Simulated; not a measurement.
# Al4In2, PBE: a self-consistent calculation at fixed positions

Program: an electronic-structure code (development build), plane waves with its own PAW datasets. The cell is a known structure type with other elements put in, then strained and with its atoms displaced. It was generated, and needn't be a real material.

## Input

Lengths are in Å, energies in eV and positions fractional. Keys for the starting density, mixing and convergence are left out.

```yaml
crystal:
  lattice:
    - [-0.033319, 4.092604, -0.020764]
    - [4.229185, -0.033319, 0.003484]
    - [2.091872, 2.065768, -7.324035]
  atoms:
    - { symbol: Al, position: [0.526437, 0.009745, 0.981539] }
    - { symbol: Al, position: [0.954205, 0.552442, 0.001831] }
    - { symbol: Al, position: [0.348215, 0.316873, 0.376124] }
    - { symbol: Al, position: [0.689391, 0.689052, 0.660095] }
    - { symbol: In, position: [0.184061, 0.165707, 0.701884] }
    - { symbol: In, position: [0.877456, 0.863808, 0.272612] }
kpoints:
  mp_grid: { grid: [5, 5, 3], shift: [0.5, 0.0, 0.5] }
magnetization:
  spin_polarized: false
scf:
  occupations: { method: fermi_dirac }
  lower_state_search: "off"
hamiltonian:
  pseudopotentials: { kind: paw }
  xc: pbe
basis:
  ecutwfc: 420
```

## Result

- Free energy: -13343.5911 eV per cell, -2223.9318 eV per atom (its zero depends on the PAW datasets)
- Energy extrapolated to zero smearing: -13343.5388 eV per cell
- Valence electrons: 38
- k-points at the start of the run: 38
- Spin: not polarised

Electrons near each atom are the smooth valence density's integral over a sphere (radii in Å: Al 1.40, In 1.40). The spheres may overlap, only waves up to 11 Å⁻¹ are summed, and the values aren't ionic charges.

| Atom | Electrons |
|---|---|
| Al 1 | 1.98 |
| Al 2 | 1.96 |
| Al 3 | 1.97 |
| Al 4 | 1.86 |
| In 5 | 11.69 |
| In 6 | 11.55 |

Long-wave Fourier components of the smooth valence density, as its integral over the cell times exp(-iG·r), in electrons:

| h k l | d, Å | Re | Im |
|---|---|---|---|
| 0 0 1 | 7.315 | -3.42 | 0.15 |
| 0 1 0 | 4.064 | 10.1 | -0.67 |
| 0 1 1 | 4.061 | 11.5 | 0.50 |
| 1 0 1 | 3.951 | 11.5 | -0.82 |
| 1 0 0 | 3.931 | 9.23 | -1.38 |
| 0 0 2 | 3.658 | -14.1 | -2.27 |
| 0 1 -1 | 3.197 | -13.3 | 2.77 |
| 0 1 2 | 3.192 | -12.7 | -0.89 |
| 1 0 2 | 3.150 | -12.7 | 0.19 |
| 1 0 -1 | 3.119 | -12.9 | 4.30 |
| 1 -1 0 | 2.965 | 15.0 | -1.80 |
| 1 1 1 | 2.917 | 14.3 | -3.12 |
| 1 -1 1 | 2.755 | -3.73 | -0.03 |
| 1 -1 -1 | 2.740 | -3.95 | 0.47 |

This state isn't known to be the ground state.
